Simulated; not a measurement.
# O8Cu2Re2, PBE: a self-consistent calculation at fixed positions

Program: an electronic-structure code (development build), plane waves with its own PAW datasets. The cell is a known structure type with other elements put in, then strained and with its atoms displaced. It was generated, and needn't be a real material.

## Input

Lengths are in Å, energies in eV and positions fractional. Keys for the starting density, mixing and convergence are left out.

```yaml
crystal:
  lattice:
    - [4.837008, 2.878231, 0.076268]
    - [4.893957, -2.971677, 0.028296]
    - [0.115159, -0.040413, -4.55157]
  atoms:
    - { symbol: O, position: [0.118685, 0.125934, 0.208071] }
    - { symbol: O, position: [0.876447, 0.867211, 0.787922] }
    - { symbol: Cu, position: [0.254659, 0.25543, 0.490955] }
    - { symbol: Cu, position: [0.742268, 0.748757, 0.49655] }
    - { symbol: O, position: [0.376736, 0.916505, 0.701259] }
    - { symbol: O, position: [0.08594, 0.617089, 0.291724] }
    - { symbol: O, position: [0.618251, 0.083514, 0.292636] }
    - { symbol: O, position: [0.926811, 0.370221, 0.705638] }
    - { symbol: O, position: [0.401315, 0.418772, 0.747679] }
    - { symbol: O, position: [0.58525, 0.592774, 0.249484] }
    - { symbol: Re, position: [0.777259, 0.223926, 0.999163] }
    - { symbol: Re, position: [0.222827, 0.773128, 0.004386] }
kpoints:
  mp_grid: { grid: [4, 4, 4], shift: [0.0, 0.0, 0.5] }
magnetization:
  spin_polarized: false
scf:
  occupations: { method: fermi_dirac }
  lower_state_search: "off"
hamiltonian:
  pseudopotentials: { kind: paw }
  xc: pbe
basis:
  ecutwfc: 420
```

## Result

- Free energy: -39517.6275 eV per cell, -3293.1356 eV per atom (its zero depends on the PAW datasets)
- Energy extrapolated to zero smearing: -39517.5254 eV per cell
- Valence electrons: 116
- k-points at the start of the run: 32
- Spin: not polarised

Electrons near each atom are the smooth valence density's integral over a sphere (radii in Å: O 0.95, Cu 1.40, Re 1.40). The spheres may overlap, only waves up to 11 Å⁻¹ are summed, and the values aren't ionic charges.

| Atom | Electrons |
|---|---|
| O 1 | 5.72 |
| O 2 | 5.69 |
| Cu 3 | 19.55 |
| Cu 4 | 19.51 |
| O 5 | 5.63 |
| O 6 | 5.67 |
| O 7 | 5.66 |
| O 8 | 5.65 |
| O 9 | 5.59 |
| O 10 | 5.61 |
| Re 11 | 13.88 |
| Re 12 | 13.94 |

Long-wave Fourier components of the smooth valence density, as its integral over the cell times exp(-iG·r), in electrons:

| h k l | d, Å | Re | Im |
|---|---|---|---|
| 0 1 0 | 5.055 | 2.71 | 0.24 |
| 1 0 0 | 4.971 | 3.00 | -0.78 |
| 1 1 0 | 4.865 | -12.3 | 0.30 |
| 0 0 1 | 4.552 | -14.3 | -1.56 |
| 0 1 1 | 3.421 | 4.54 | -0.05 |
| 1 0 -1 | 3.369 | 5.82 | -0.25 |
| 1 1 1 | 3.348 | 48.9 | 0.87 |
| 0 1 -1 | 3.346 | 4.70 | 0.09 |
| 1 0 1 | 3.345 | 5.68 | 0.62 |
| 1 1 -1 | 3.300 | 48.7 | -0.63 |
| 1 -1 0 | 2.924 | 14.4 | 1.96 |
| 1 2 0 | 2.859 | -2.88 | -0.52 |
| 2 1 0 | 2.814 | -1.25 | -0.40 |
| 0 2 0 | 2.527 | -31.6 | 0.19 |

This state isn't known to be the ground state.
